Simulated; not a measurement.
# Sm2O2Cl2, a composed functional: a self-consistent calculation at fixed positions

Program: an electronic-structure code (development build), plane waves with its own PAW datasets. The cell is strained, with displaced atoms. It was generated, and needn't be a real material.

## Input

Lengths are in Å, energies in eV and positions fractional. Keys for the starting density, mixing and convergence are left out.

```yaml
crystal:
  lattice:
    - [4.018499, 0.018922, -0.062487]
    - [0.018922, 3.898437, -0.025817]
    - [-0.105468, -0.043575, 6.69414]
  atoms:
    - { symbol: Sm, position: [0.034314, 0.504116, 0.171608] }
    - { symbol: Sm, position: [0.537152, 0.019386, 0.835038] }
    - { symbol: O, position: [0.009314, 0.027649, 0.021176] }
    - { symbol: O, position: [0.491288, 0.483663, 0.007826] }
    - { symbol: Cl, position: [0.989614, 0.508867, 0.615774] }
    - { symbol: Cl, position: [0.526575, 0.028249, 0.377734] }
kpoints:
  mp_grid: { grid: [5, 5, 3], shift: [0.5, 0.0, 0.5] }
magnetization:
  spin_polarized: false
scf:
  occupations: { method: cold, width: 0.1217 }
  lower_state_search: "off"
hamiltonian:
  pseudopotentials: { kind: paw }
  xc: { exchange: { b88: 0.2, rpw86: 0.8 }, correlation: lyp }
basis:
  ecutwfc: 420
```

## Result

- Free energy: -19921.9856 eV per cell, -3320.3309 eV per atom (its zero depends on the PAW datasets)
- Energy extrapolated to zero smearing: -19921.9947 eV per cell
- Valence electrons: 58
- k-points at the start of the run: 38
- Spin: not polarised

Electrons near each atom are the smooth valence density's integral over a sphere (radii in Å: Sm 1.40, O 0.95, Cl 1.28). The spheres may overlap, only waves up to 11 Å⁻¹ are summed, and the values aren't ionic charges.

| Atom | Electrons |
|---|---|
| Sm 1 | 13.85 |
| Sm 2 | 13.76 |
| O 3 | 5.79 |
| O 4 | 5.78 |
| Cl 5 | 6.27 |
| Cl 6 | 6.29 |

Long-wave Fourier components of the smooth valence density, as its integral over the cell times exp(-iG·r), in electrons:

| h k l | d, Å | Re | Im |
|---|---|---|---|
| 0 0 1 | 6.691 | 15.8 | -1.53 |
| 1 0 0 | 4.017 | 0.08 | 0.71 |
| 0 1 0 | 3.898 | -0.18 | -3.01 |
| 1 0 -1 | 3.492 | 3.04 | 10.2 |
| 1 0 1 | 3.397 | -3.98 | -12.2 |
| 0 1 -1 | 3.387 | -0.04 | -12.2 |
| 0 1 1 | 3.349 | 0.79 | 9.14 |
| 0 0 2 | 3.346 | 0.33 | -1.31 |
| 1 1 0 | 2.810 | -13.2 | 5.49 |
| 1 -1 0 | 2.785 | -13.5 | 2.28 |
| 1 1 -1 | 2.620 | 5.23 | 1.62 |
| 1 0 -2 | 2.611 | 2.77 | 18.4 |
| 1 -1 -1 | 2.582 | 4.29 | 2.21 |
| 1 1 1 | 2.563 | 4.94 | 0.77 |

A later search on this cell and these settings reached a state 5.7 meV per atom lower, so the state above isn't the ground state.
